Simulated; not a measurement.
# Ga2YSb2Rh2Mn2, PBE: a self-consistent calculation at fixed positions

Program: an electronic-structure code (development build), plane waves with its own PAW datasets. The cell is a stack of two films. It was generated, and needn't be a real material.

## Input

Lengths are in Å, energies in eV and positions fractional. Keys for the starting density, mixing and convergence are left out.

```yaml
crystal:
  lattice:
    - [4.298521, -0.020811, -0.014739]
    - [2.131236, 3.677882, -0.013169]
    - [-0.041855, -0.019016, 11.793352]
  atoms:
    - { symbol: Ga, position: [0.282621, 0.837077, 0.072583] }
    - { symbol: Ga, position: [0.617471, 0.198556, 0.09031] }
    - { symbol: "Y", position: [0.981248, 0.566993, 0.216694] }
    - { symbol: Sb, position: [0.668831, 0.17833, 0.448055] }
    - { symbol: Sb, position: [0.006055, 0.539482, 0.732953] }
    - { symbol: Rh, position: [0.925528, 0.571561, 0.517845] }
    - { symbol: Rh, position: [0.286987, 0.934355, 0.798435] }
    - { symbol: Mn, position: [0.376791, 0.826384, 0.596613] }
    - { symbol: Mn, position: [0.674253, 0.199813, 0.87571] }
kpoints:
  mp_grid: { grid: [5, 5, 2], shift: [0.5, 0.5, 0.5] }
magnetization:
  spin_polarized: false
scf:
  occupations: { method: fermi_dirac }
  lower_state_search: "off"
hamiltonian:
  pseudopotentials: { kind: paw }
  xc: pbe
basis:
  ecutwfc: 420
```

## Result

- Free energy: -44985.0734 eV per cell, -4998.3415 eV per atom (its zero depends on the PAW datasets)
- Energy extrapolated to zero smearing: -44984.8277 eV per cell
- Valence electrons: 131
- k-points at the start of the run: 25
- Spin: not polarised

Electrons near each atom are the smooth valence density's integral over a sphere (radii in Å: Ga 1.40, Y 1.40, Sb 1.40, Rh 1.40, Mn 1.40). The spheres may overlap, only waves up to 11 Å⁻¹ are summed, and the values aren't ionic charges.

| Atom | Electrons |
|---|---|
| Ga 1 | 12.20 |
| Ga 2 | 12.42 |
| Y 3 | 8.89 |
| Sb 4 | 13.28 |
| Sb 5 | 13.40 |
| Rh 6 | 16.67 |
| Rh 7 | 16.57 |
| Mn 8 | 14.62 |
| Mn 9 | 14.29 |

Long-wave Fourier components of the smooth valence density, as its integral over the cell times exp(-iG·r), in electrons:

| h k l | d, Å | Re | Im |
|---|---|---|---|
| 0 0 1 | 11.793 | -4.06 | 23.4 |
| 0 0 2 | 5.896 | 8.95 | -12.2 |
| 0 0 3 | 3.931 | -33.6 | -17.5 |
| 1 0 0 | 3.730 | -3.24 | 2.11 |
| 1 1 0 | 3.698 | 2.63 | 0.42 |
| 0 1 0 | 3.688 | 6.29 | 4.50 |
| 1 0 -1 | 3.561 | -23.0 | -7.10 |
| 1 0 1 | 3.551 | -0.39 | -5.81 |
| 1 1 -1 | 3.536 | 4.33 | 8.05 |
| 0 1 -1 | 3.523 | 22.8 | -16.6 |
| 1 1 1 | 3.521 | 35.2 | 2.50 |
| 0 1 1 | 3.517 | 7.73 | -5.97 |
| 1 0 -2 | 3.158 | 2.93 | 15.0 |
| 1 0 2 | 3.146 | -27.9 | 14.0 |

This state isn't known to be the ground state.
